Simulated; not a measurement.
# PdPtF6, a composed functional: a self-consistent calculation at fixed positions

Program: an electronic-structure code (development build), plane waves with its own PAW datasets. The cell is disordered. It was generated, and needn't be a real material.

## Input

Lengths are in Å, energies in eV and positions fractional. Keys for the starting density, mixing and convergence are left out.

```yaml
crystal:
  lattice:
    - [4.67961, 0.257977, -1.264249]
    - [0.954792, 4.656379, -0.924959]
    - [3.49116, -0.010367, 4.625253]
  atoms:
    - { symbol: Pd, position: [0.955357, 0.610417, 0.025194] }
    - { symbol: Pt, position: [0.566412, 0.239137, 0.41898] }
    - { symbol: F, position: [0.993839, 0.206383, 0.670605] }
    - { symbol: F, position: [0.571649, 0.533977, 0.813523] }
    - { symbol: F, position: [0.820355, 0.771904, 0.59502] }
    - { symbol: F, position: [0.345719, 0.052518, 0.899192] }
    - { symbol: F, position: [0.311656, 0.803758, 0.625607] }
    - { symbol: F, position: [0.270009, 0.729091, 0.292751] }
kpoints:
  mp_grid: { grid: [4, 4, 4], shift: [0.5, 0.5, 0.0] }
magnetization:
  spin_polarized: false
scf:
  occupations: { method: fermi_dirac }
  lower_state_search: "off"
hamiltonian:
  pseudopotentials: { kind: paw }
  xc: { exchange: pbe, correlation: lyp }
basis:
  ecutwfc: 420
```

## Result

- Free energy: -24315.4012 eV per cell, -3039.4251 eV per atom (its zero depends on the PAW datasets)
- Energy extrapolated to zero smearing: -24315.0946 eV per cell
- Valence electrons: 78
- k-points at the start of the run: 32
- Spin: not polarised

Electrons near each atom are the smooth valence density's integral over a sphere (radii in Å: Pd 1.40, Pt 1.40, F 0.96). The spheres may overlap, only waves up to 11 Å⁻¹ are summed, and the values aren't ionic charges.

| Atom | Electrons |
|---|---|
| Pd 1 | 16.49 |
| Pt 2 | 16.14 |
| F 3 | 6.44 |
| F 4 | 6.44 |
| F 5 | 6.43 |
| F 6 | 6.45 |
| F 7 | 6.43 |
| F 8 | 6.45 |

Long-wave Fourier components of the smooth valence density, as the integral over the cell of the density times exp(-iG·r), in electrons:

| h k l | d, Å | Re | Im |
|---|---|---|---|
| 0 0 1 | 5.306 | -4.85 | 7.76 |
| 0 1 0 | 4.572 | -6.49 | 6.81 |
| 1 0 0 | 4.255 | -2.17 | 0.99 |
| 1 0 1 | 4.254 | 14.5 | -0.42 |
| 1 1 0 | 3.797 | -0.75 | 3.82 |
| 0 1 -1 | 3.780 | -9.76 | 7.51 |
| 1 1 1 | 3.477 | -1.16 | -8.73 |
| 0 1 1 | 3.215 | -11.1 | 12.3 |
| 1 -1 1 | 2.846 | -5.12 | 4.88 |
| 1 0 -1 | 2.814 | 12.9 | -4.34 |
| 1 0 2 | 2.814 | 8.40 | -13.9 |
| 1 1 -1 | 2.806 | -31.0 | -3.17 |
| 1 -1 0 | 2.704 | -10.8 | -18.5 |
| 0 0 2 | 2.653 | 7.74 | 1.96 |

This state isn't known to be the ground state.
